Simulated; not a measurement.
# Co2AlSn2, PBE: a self-consistent calculation at fixed positions

Program: an electronic-structure code (development build), plane waves with its own PAW datasets. The cell is a known structure type with other elements put in, then strained and with its atoms displaced. It was generated, and needn't be a real material.

## Input

Lengths are in Å, energies in eV and positions fractional. Keys for the starting density, mixing and convergence are left out.

```yaml
crystal:
  lattice:
    - [-2.017618, 2.67136, 4.134589]
    - [4.025182, -0.011129, 0.002345]
    - [2.002684, 2.683363, -4.149504]
  atoms:
    - { symbol: Co, position: [0.777188, 0.443844, 0.748716] }
    - { symbol: Co, position: [0.295791, 0.546421, 0.251142] }
    - { symbol: Al, position: [0.985217, 0.959297, 0.994326] }
    - { symbol: Sn, position: [0.341556, 0.822304, 0.693111] }
    - { symbol: Sn, position: [0.72767, 0.199999, 0.272141] }
kpoints:
  mp_grid: { grid: [4, 5, 4], shift: [0.5, 0.0, 0.0] }
magnetization:
  spin_polarized: false
scf:
  occupations: { method: fermi_dirac, width: 0.0142 }
  lower_state_search: "off"
hamiltonian:
  pseudopotentials: { kind: paw }
  xc: pbe
basis:
  ecutwfc: 420
```

## Result

- Free energy: -22838.1389 eV per cell, -4567.6278 eV per atom (its zero depends on the PAW datasets)
- Energy extrapolated to zero smearing: -22838.1380 eV per cell
- Valence electrons: 65
- k-points at the start of the run: 40
- Spin: not polarised

Electrons near each atom are the smooth valence density's integral over a sphere (radii in Å: Co 1.39, Al 1.40, Sn 1.40). The spheres may overlap, only waves up to 11 Å⁻¹ are summed, and the values aren't ionic charges.

| Atom | Electrons |
|---|---|
| Co 1 | 16.76 |
| Co 2 | 16.62 |
| Al 3 | 2.35 |
| Sn 4 | 12.21 |
| Sn 5 | 12.21 |

Long-wave Fourier components of the smooth valence density, as its integral over the cell times exp(-iG·r), in electrons:

| h k l | d, Å | Re | Im |
|---|---|---|---|
| 0 0 1 | 4.509 | -3.96 | -0.49 |
| 1 0 0 | 4.486 | -7.51 | 2.13 |
| 1 0 -1 | 4.143 | 13.5 | -1.11 |
| 0 1 0 | 3.622 | -18.2 | -1.07 |
| 1 -1 -1 | 3.619 | -20.7 | 5.57 |
| 1 -1 0 | 3.226 | -23.2 | 4.22 |
| 0 1 1 | 3.209 | -7.89 | -0.23 |
| 1 0 1 | 2.677 | -8.32 | 3.86 |
| 0 1 -1 | 2.551 | 3.99 | -2.19 |
| 2 -1 -1 | 2.540 | 6.13 | -3.02 |
| 1 -1 -2 | 2.540 | 17.8 | -6.08 |
| 1 1 0 | 2.534 | 18.3 | -4.50 |
| 1 0 -2 | 2.460 | 10.4 | -4.52 |
| 2 0 -1 | 2.449 | 7.37 | -4.57 |

This state isn't known to be the ground state.
